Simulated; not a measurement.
# Sr4Cr2N6, r2SCAN: a self-consistent calculation at fixed positions

Program: an electronic-structure code (development build), plane waves with its own PAW datasets. The cell is a slab in vacuum. It was generated, and needn't be a real material.

## Input

Lengths are in Å, energies in eV and positions fractional. Keys for the starting density, mixing and convergence are left out.

```yaml
crystal:
  lattice:
    - [5.718996, 0.0, 0.0]
    - [-2.581205, -5.381173, 0.0]
    - [0.0, 0.0, 21.99564754]
  atoms:
    - { symbol: Sr, position: [0.653797, 0.77051, 0.61206688] }
    - { symbol: Sr, position: [0.782605, 0.010746, 0.44391356] }
    - { symbol: Sr, position: [0.369873, 0.1782, 0.57691037] }
    - { symbol: Sr, position: [0.053001, 0.60377, 0.47982284] }
    - { symbol: Cr, position: [0.465522, 0.403114, 0.44010938] }
    - { symbol: Cr, position: [0.946321, 0.389241, 0.61355991] }
    - { symbol: "N", position: [0.263041, 0.104866, 0.45661686] }
    - { symbol: "N", position: [0.17887, 0.660966, 0.59674243] }
    - { symbol: "N", position: [0.339693, 0.578188, 0.38644009] }
    - { symbol: "N", position: [0.737879, 0.408883, 0.39067244] }
    - { symbol: "N", position: [0.553188, 0.561169, 0.50087059] }
    - { symbol: "N", position: [0.829019, 0.202959, 0.55041041] }
kpoints:
  mp_grid: { grid: [4, 4, 1], shift: [0.5, 0.0, 0.0] }
magnetization:
  spin_polarized: false
scf:
  occupations: { method: methfessel_paxton, width: 0.0227 }
  lower_state_search: "off"
hamiltonian:
  pseudopotentials: { kind: paw }
  xc: r2scan
efield:
  axis: 3
  dipole_correction: true
basis:
  ecutwfc: 500
```

## Result

- Free energy: -23295.9112 eV per cell, -1941.3259 eV per atom (its zero depends on the PAW datasets)
- Energy extrapolated to zero smearing: -23295.9112 eV per cell
- Valence electrons: 98
- k-points at the start of the run: 8
- Spin: not polarised

Electrons near each atom are the smooth valence density's integral over a sphere (radii in Å: Sr 1.40, Cr 1.40, N 1.02). The spheres may overlap, only waves up to 11 Å⁻¹ are summed, and the values aren't ionic charges.

| Atom | Electrons |
|---|---|
| Sr 1 | 8.06 |
| Sr 2 | 8.04 |
| Sr 3 | 8.09 |
| Sr 4 | 8.12 |
| Cr 5 | 15.67 |
| Cr 6 | 14.69 |
| N 7 | 4.90 |
| N 8 | 4.98 |
| N 9 | 4.47 |
| N 10 | 4.55 |
| N 11 | 5.12 |
| N 12 | 4.91 |

Long-wave Fourier components of the smooth valence density, as its integral over the cell times exp(-iG·r), in electrons:

| h k l | d, Å | Re | Im |
|---|---|---|---|
| 0 0 1 | 21.996 | -84.6 | 6.80 |
| 0 0 2 | 10.998 | 50.8 | -7.89 |
| 0 0 3 | 7.332 | -12.0 | 1.46 |
| 0 0 4 | 5.499 | -16.8 | 9.63 |
| 0 1 0 | 5.381 | -23.3 | -12.1 |
| 0 1 1 | 5.227 | 18.7 | 11.7 |
| 0 1 -1 | 5.227 | 19.4 | 10.0 |
| 1 0 0 | 5.157 | -4.28 | 4.16 |
| 1 0 1 | 5.020 | 2.04 | 6.19 |
| 1 0 -1 | 5.020 | 7.17 | -11.8 |
| 1 -1 0 | 4.940 | -0.77 | 3.00 |
| 0 1 2 | 4.834 | -7.95 | -9.50 |
| 0 1 -2 | 4.834 | -9.21 | -5.58 |
| 1 -1 1 | 4.820 | -4.97 | -10.3 |

This state isn't known to be the ground state.
